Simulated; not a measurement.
# Sn4Ga2Nb10, PBE: a self-consistent calculation at fixed positions

Program: an electronic-structure code (development build), plane waves with its own PAW datasets. The cell matches entry 2020043 of the Crystallography Open Database, at 1.035 times its volume per atom.

## Input

Lengths are in Å, energies in eV and positions fractional. Keys for the starting density, mixing and convergence are left out.

```yaml
crystal:
  lattice:
    - [0.0, 0.0, 5.236941]
    - [5.354284, -5.354284, 2.618471]
    - [5.354284, 5.354284, -2.618471]
  atoms:
    - { symbol: Sn, position: [0.668, 0.5, 0.836] }
    - { symbol: Sn, position: [0.168, 0.164, 0.5] }
    - { symbol: Sn, position: [0.332, 0.5, 0.164] }
    - { symbol: Sn, position: [0.832, 0.836, 0.5] }
    - { symbol: Ga, position: [0.25, 0.0, 0.0] }
    - { symbol: Ga, position: [0.75, 0.0, 0.0] }
    - { symbol: Nb, position: [0.75, 0.5, 0.5] }
    - { symbol: Nb, position: [0.25, 0.5, 0.5] }
    - { symbol: Nb, position: [0.2204, 0.852, 0.2928] }
    - { symbol: Nb, position: [0.0724, 0.7072, 0.852] }
    - { symbol: Nb, position: [0.7796, 0.148, 0.7072] }
    - { symbol: Nb, position: [0.9276, 0.2928, 0.148] }
    - { symbol: Nb, position: [0.2796, 0.2928, 0.852] }
    - { symbol: Nb, position: [0.4276, 0.852, 0.7072] }
    - { symbol: Nb, position: [0.7204, 0.7072, 0.148] }
    - { symbol: Nb, position: [0.5724, 0.148, 0.2928] }
kpoints:
  mp_grid: { grid: [4, 3, 3], shift: [0.0, 0.0, 0.0] }
magnetization:
  spin_polarized: false
scf:
  occupations: { method: fermi_dirac }
  lower_state_search: "off"
hamiltonian:
  pseudopotentials: { kind: paw }
  xc: pbe
basis:
  ecutwfc: 420
```

## Result

- Free energy: -77189.6826 eV per cell, -4824.3552 eV per atom (its zero depends on the PAW datasets)
- Energy extrapolated to zero smearing: -77189.4859 eV per cell
- Valence electrons: 212
- k-points at the start of the run: 14
- Spin: not polarised

Electrons near each atom are the smooth valence density's integral over a sphere (radii in Å: Sn 1.40, Ga 1.40, Nb 1.40). The spheres may overlap, only waves up to 11 Å⁻¹ are summed, and the values aren't ionic charges.

| Atom | Electrons |
|---|---|
| Sn 1 | 12.63 |
| Sn 2 | 12.63 |
| Sn 3 | 12.63 |
| Sn 4 | 12.63 |
| Ga 5 | 12.44 |
| Ga 6 | 12.44 |
| Nb 7 | 11.48 |
| Nb 8 | 11.48 |
| Nb 9 | 11.25 |
| Nb 10 | 11.25 |
| Nb 11 | 11.25 |
| Nb 12 | 11.25 |
| Nb 13 | 11.25 |
| Nb 14 | 11.25 |
| Nb 15 | 11.25 |
| Nb 16 | 11.25 |

Long-wave Fourier components of the smooth valence density, as its integral over the cell times exp(-iG·r), in electrons:

| h k l | d, Å | Re | Im |
|---|---|---|---|
| 0 0 1 | 7.572 | 4.20 | 0.00 |
| 0 1 0 | 7.572 | 4.20 | 0.00 |
| 0 1 -1 | 5.354 | 6.76 | 0.00 |
| 0 1 1 | 5.354 | 6.76 | 0.00 |
| 0 0 2 | 3.786 | 8.79 | 0.00 |
| 0 2 0 | 3.786 | 8.79 | 0.00 |
| 1 0 1 | 3.534 | -8.06 | 0.00 |
| 1 1 -2 | 3.534 | -8.06 | 0.00 |
| 1 0 -2 | 3.534 | 8.06 | 0.00 |
| 1 1 1 | 3.534 | 8.06 | 0.00 |
| 1 2 -1 | 3.534 | 8.06 | 0.00 |
| 1 -1 0 | 3.534 | 8.06 | 0.00 |
| 1 -1 -1 | 3.534 | -8.06 | 0.00 |
| 1 2 0 | 3.534 | -8.06 | 0.00 |

This state isn't known to be the ground state.
